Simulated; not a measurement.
# Ba2S6Zr2, a composed functional: a self-consistent calculation at fixed positions

Program: an electronic-structure code (development build), plane waves with its own PAW datasets. The cell is a known structure type with other elements put in, then strained and with its atoms displaced. It was generated, and needn't be a real material.

## Input

Lengths are in Å, energies in eV and positions fractional. Keys for the starting density, mixing and convergence are left out.

```yaml
crystal:
  lattice:
    - [6.92454, 0.076904, -0.012088]
    - [-3.395669, 5.863054, 0.068975]
    - [-0.010142, 0.060969, 5.638476]
  atoms:
    - { symbol: Ba, position: [0.327101, 0.677418, 0.761064] }
    - { symbol: Ba, position: [0.65924, 0.33182, 0.219897] }
    - { symbol: S, position: [0.176406, 0.333111, 0.232092] }
    - { symbol: S, position: [0.826582, 0.163592, 0.754741] }
    - { symbol: S, position: [0.670317, 0.817536, 0.250659] }
    - { symbol: S, position: [0.8414, 0.664835, 0.754128] }
    - { symbol: S, position: [0.147341, 0.829155, 0.231376] }
    - { symbol: S, position: [0.33506, 0.183029, 0.739208] }
    - { symbol: Zr, position: [0.001267, 0.008431, 0.988663] }
    - { symbol: Zr, position: [0.997741, 0.993906, 0.491622] }
kpoints:
  mp_grid: { grid: [3, 3, 3], shift: [0.5, 0.5, 0.5] }
magnetization:
  spin_polarized: false
scf:
  occupations: { method: fermi_dirac }
  lower_state_search: "off"
hamiltonian:
  pseudopotentials: { kind: paw }
  xc: { exchange: r2scan, correlation: pbe }
basis:
  ecutwfc: 500
```

## Result

- Free energy: -25771.4827 eV per cell, -2577.1483 eV per atom (its zero depends on the PAW datasets)
- Energy extrapolated to zero smearing: -25771.4786 eV per cell
- Valence electrons: 80
- k-points at the start of the run: 14
- Spin: not polarised

Electrons near each atom are the smooth valence density's integral over a sphere (radii in Å: Ba 1.40, S 1.32, Zr 1.40). The spheres may overlap, only waves up to 11 Å⁻¹ are summed, and the values aren't ionic charges.

| Atom | Electrons |
|---|---|
| Ba 1 | 7.29 |
| Ba 2 | 7.30 |
| S 3 | 5.57 |
| S 4 | 5.57 |
| S 5 | 5.56 |
| S 6 | 5.57 |
| S 7 | 5.64 |
| S 8 | 5.54 |
| Zr 9 | 10.59 |
| Zr 10 | 10.44 |

Long-wave Fourier components of the smooth valence density, as its integral over the cell times exp(-iG·r), in electrons:

| h k l | d, Å | Re | Im |
|---|---|---|---|
| 1 0 0 | 6.030 | 17.5 | 0.00 |
| 1 -1 0 | 5.913 | 17.9 | -1.03 |
| 0 1 0 | 5.899 | 16.6 | 0.12 |
| 0 0 1 | 5.638 | 2.84 | 0.33 |
| 1 0 1 | 4.134 | 2.46 | 0.22 |
| 0 1 1 | 4.120 | -2.67 | -0.55 |
| 1 -1 -1 | 4.109 | 1.78 | 1.63 |
| 1 0 -1 | 4.103 | -2.32 | -0.28 |
| 1 -1 1 | 4.052 | -3.33 | -1.33 |
| 0 1 -1 | 4.033 | 1.10 | -1.48 |
| 2 -1 0 | 3.462 | 15.5 | -0.35 |
| 1 1 0 | 3.453 | 15.4 | 1.21 |
| 1 -2 0 | 3.387 | 14.9 | 1.20 |
| 2 0 0 | 3.015 | 0.66 | -0.21 |

This state isn't known to be the ground state.
